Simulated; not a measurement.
# Nd2As2, LDA +U: a self-consistent calculation at fixed positions

Program: an electronic-structure code (development build), plane waves with its own PAW datasets. The cell is a known structure type with other elements put in, at an estimated volume. It was generated, and needn't be a real material.

## Input

Lengths are in Å, energies in eV and positions fractional. Keys for the starting density, mixing and convergence are left out.

```yaml
crystal:
  lattice:
    - [5.91486735, 2.95743367, 2.95743367]
    - [2.95743367, 5.91486735, 2.95743367]
    - [2.95743367, 2.95743367, 5.91486735]
  atoms:
    - { symbol: Nd, position: [0.0, 0.0, 0.0], spin: 3.0 }
    - { symbol: Nd, position: [0.5, 0.5, 0.5], spin: -3.0 }
    - { symbol: As, position: [0.25, 0.25, 0.25] }
    - { symbol: As, position: [0.75, 0.75, 0.75] }
kpoints:
  mp_grid: { grid: [5, 5, 5], shift: [0.5, 0.5, 0.5] }
magnetization:
  spin_polarized: true
scf:
  occupations: { method: fermi_dirac }
hamiltonian:
  pseudopotentials: { kind: paw }
  xc: lda
  hubbard:
    projectors: all-electron-ortho-atomic
    sites: [{ species: Nd, l: f, u_eff: 6.98 }]
basis:
  ecutwfc: 420
```

## Result

- Free energy: -23838.8481 eV per cell, -5959.7120 eV per atom (its zero depends on the PAW datasets)
- Energy extrapolated to zero smearing: -23838.8363 eV per cell
- Valence electrons: 58
- k-points at the start of the run: 63 (the crystal's symmetry wasn't imposed)
- Spin: collinear
- Total spin moment of the cell: about 0.0 μB

Electrons near each atom are the smooth valence density's integral over a sphere (radii in Å: Nd 1.40, As 1.40). The spheres may overlap, only waves up to 11 Å⁻¹ are summed, and the values aren't ionic charges. The spin moments are the program's own, from other spheres that don't overlap.

| Atom | Electrons | Spin moment, μB |
|---|---|---|
| Nd 1 | 11.46 | 3.00 |
| Nd 2 | 11.46 | -3.00 |
| As 3 | 14.27 | 0.00 |
| As 4 | 14.27 | 0.00 |

Long-wave Fourier components of the smooth valence density, as its integral over the cell times exp(-iG·r), in electrons:

| h k l | d, Å | Re | Im |
|---|---|---|---|
| 1 1 0 | 3.415 | -6.91 | 0.00 |
| 1 0 1 | 3.415 | -6.91 | 0.00 |
| 0 1 1 | 3.415 | -6.91 | 0.00 |
| 2 2 2 | 3.415 | -6.92 | 0.00 |
| 2 1 1 | 2.957 | 32.8 | 0.00 |
| 1 1 2 | 2.957 | 32.8 | 0.00 |
| 1 2 1 | 2.957 | 32.8 | 0.00 |
| 1 0 -1 | 2.091 | 21.9 | 0.00 |
| 0 1 -1 | 2.091 | 21.9 | 0.00 |
| 1 -1 0 | 2.091 | 21.9 | 0.00 |
| 2 3 3 | 2.091 | 21.9 | 0.00 |
| 3 2 3 | 2.091 | 21.9 | 0.00 |
| 3 3 2 | 2.091 | 21.9 | 0.00 |
| 0 0 2 | 1.783 | -8.03 | 0.00 |

This state isn't known to be the ground state. An open f shell has many self-consistent states, and a run often ends in a higher one.
